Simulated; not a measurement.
# Ge2Bi2Zr2, PBE: a self-consistent calculation at fixed positions

Program: an electronic-structure code (development build), plane waves with its own PAW datasets. The cell is a known structure type with other elements put in, then strained and with its atoms displaced. It was generated, and needn't be a real material.

## Input

Lengths are in Å, energies in eV and positions fractional. Keys for the starting density, mixing and convergence are left out.

```yaml
crystal:
  lattice:
    - [3.905876, -0.023529, -0.020368]
    - [-0.023529, 3.792376, -0.04582]
    - [-0.045304, -0.101916, 8.540552]
  atoms:
    - { symbol: Ge, position: [0.99773, 0.99231, 0.991871] }
    - { symbol: Ge, position: [0.494808, 0.556605, 0.971733] }
    - { symbol: Bi, position: [0.924155, 0.531568, 0.622444] }
    - { symbol: Bi, position: [0.594973, 0.947168, 0.372486] }
    - { symbol: Zr, position: [0.03642, 0.424378, 0.233176] }
    - { symbol: Zr, position: [0.452868, 0.009167, 0.749285] }
kpoints:
  mp_grid: { grid: [5, 5, 2], shift: [0.5, 0.5, 0.5] }
magnetization:
  spin_polarized: false
scf:
  occupations: { method: fermi_dirac }
  lower_state_search: "off"
hamiltonian:
  pseudopotentials: { kind: paw }
  xc: pbe
basis:
  ecutwfc: 420
```

## Result

- Free energy: -41751.7824 eV per cell, -6958.6304 eV per atom (its zero depends on the PAW datasets)
- Energy extrapolated to zero smearing: -41751.7335 eV per cell
- Valence electrons: 82
- k-points at the start of the run: 25
- Spin: not polarised

Electrons near each atom are the smooth valence density's integral over a sphere (radii in Å: Ge 1.40, Bi 1.40, Zr 1.40). The spheres may overlap, only waves up to 11 Å⁻¹ are summed, and the values aren't ionic charges.

| Atom | Electrons |
|---|---|
| Ge 1 | 13.18 |
| Ge 2 | 13.16 |
| Bi 3 | 13.09 |
| Bi 4 | 13.09 |
| Zr 5 | 10.14 |
| Zr 6 | 10.26 |

Long-wave Fourier components of the smooth valence density, as its integral over the cell times exp(-iG·r), in electrons:

| h k l | d, Å | Re | Im |
|---|---|---|---|
| 0 0 1 | 8.538 | 8.00 | 2.77 |
| 0 0 2 | 4.269 | 5.79 | 3.33 |
| 1 0 0 | 3.905 | 0.72 | 6.04 |
| 0 1 0 | 3.791 | 1.20 | 5.59 |
| 1 0 -1 | 3.566 | -1.00 | -3.39 |
| 1 0 1 | 3.537 | 1.67 | -10.7 |
| 0 1 -1 | 3.497 | 3.12 | 0.97 |
| 0 1 1 | 3.434 | -1.98 | -0.25 |
| 1 0 -2 | 2.897 | 1.97 | 19.2 |
| 0 1 -2 | 2.869 | 2.62 | -7.12 |
| 1 0 2 | 2.866 | 0.05 | -13.7 |
| 0 0 3 | 2.846 | 26.1 | 6.36 |
| 0 1 2 | 2.801 | -2.78 | 19.1 |
| 1 -1 0 | 2.737 | -1.05 | 6.04 |

This state isn't known to be the ground state.
